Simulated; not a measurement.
# Na4O8Ir4, r2SCAN: a self-consistent calculation at fixed positions

Program: an electronic-structure code (development build), plane waves with its own PAW datasets. The cell is a known structure type with other elements put in, at an estimated volume. It was generated, and needn't be a real material.

## Input

Lengths are in Å, energies in eV and positions fractional. Keys for the starting density, mixing and convergence are left out.

```yaml
crystal:
  lattice:
    - [5.448978, 0.0, 0.0]
    - [0.0, 7.141749, 0.0]
    - [0.0, 0.0, 5.250761]
  atoms:
    - { symbol: Na, position: [0.5659, 0.8769, 0.0111] }
    - { symbol: Na, position: [0.4341, 0.1231, 0.5111] }
    - { symbol: Na, position: [0.9341, 0.3769, 0.5111] }
    - { symbol: Na, position: [0.0659, 0.6231, 0.0111] }
    - { symbol: O, position: [0.3847, 0.1649, 0.08] }
    - { symbol: O, position: [0.6153, 0.8351, 0.58] }
    - { symbol: O, position: [0.1153, 0.6649, 0.58] }
    - { symbol: O, position: [0.8847, 0.3351, 0.08] }
    - { symbol: O, position: [0.9636, 0.9136, 0.1584] }
    - { symbol: O, position: [0.0364, 0.0864, 0.6584] }
    - { symbol: O, position: [0.5364, 0.4136, 0.6584] }
    - { symbol: O, position: [0.4636, 0.5864, 0.1584] }
    - { symbol: Ir, position: [0.0633, 0.126, 0.0] }
    - { symbol: Ir, position: [0.9367, 0.874, 0.5] }
    - { symbol: Ir, position: [0.4367, 0.626, 0.5] }
    - { symbol: Ir, position: [0.5633, 0.374, 0.0] }
kpoints:
  mp_grid: { grid: [4, 3, 4], shift: [0.5, 0.5, 0.5] }
magnetization:
  spin_polarized: false
scf:
  occupations: { method: fermi_dirac, width: 0.0288 }
  lower_state_search: "off"
hamiltonian:
  pseudopotentials: { kind: paw }
  xc: r2scan
basis:
  ecutwfc: 500
```

## Result

- Free energy: -58280.0387 eV per cell, -3642.5024 eV per atom (its zero depends on the PAW datasets)
- Energy extrapolated to zero smearing: -58280.0320 eV per cell
- Valence electrons: 152
- k-points at the start of the run: 8
- Spin: not polarised

Electrons near each atom are the smooth valence density's integral over a sphere (radii in Å: Na 1.40, O 0.95, Ir 1.40). The spheres may overlap, only waves up to 11 Å⁻¹ are summed, and the values aren't ionic charges.

| Atom | Electrons |
|---|---|
| Na 1 | 8.47 |
| Na 2 | 8.47 |
| Na 3 | 8.47 |
| Na 4 | 8.47 |
| O 5 | 5.93 |
| O 6 | 5.93 |
| O 7 | 5.93 |
| O 8 | 5.93 |
| O 9 | 5.95 |
| O 10 | 5.95 |
| O 11 | 5.95 |
| O 12 | 5.95 |
| Ir 13 | 17.36 |
| Ir 14 | 17.36 |
| Ir 15 | 17.36 |
| Ir 16 | 17.36 |

Long-wave Fourier components of the smooth valence density, as its integral over the cell times exp(-iG·r), in electrons:

| h k l | d, Å | Re | Im |
|---|---|---|---|
| 1 1 0 | 4.332 | 22.9 | 0.00 |
| 1 -1 0 | 4.332 | 22.9 | 0.00 |
| 0 1 1 | 4.230 | 1.90 | -25.0 |
| 0 1 -1 | 4.230 | -1.90 | -25.0 |
| 0 2 0 | 3.571 | -0.20 | 0.00 |
| 1 1 1 | 3.342 | 0.55 | -7.38 |
| 1 1 -1 | 3.342 | -0.55 | -7.38 |
| 1 -1 1 | 3.342 | 0.55 | -7.38 |
| 1 -1 -1 | 3.342 | -0.55 | -7.38 |
| 1 2 0 | 2.987 | -40.0 | 0.00 |
| 1 -2 0 | 2.987 | 40.0 | 0.00 |
| 2 0 0 | 2.724 | 59.4 | 0.00 |
| 0 0 2 | 2.625 | 61.3 | -32.2 |
| 1 2 1 | 2.596 | 15.2 | -37.2 |

This state isn't known to be the ground state.
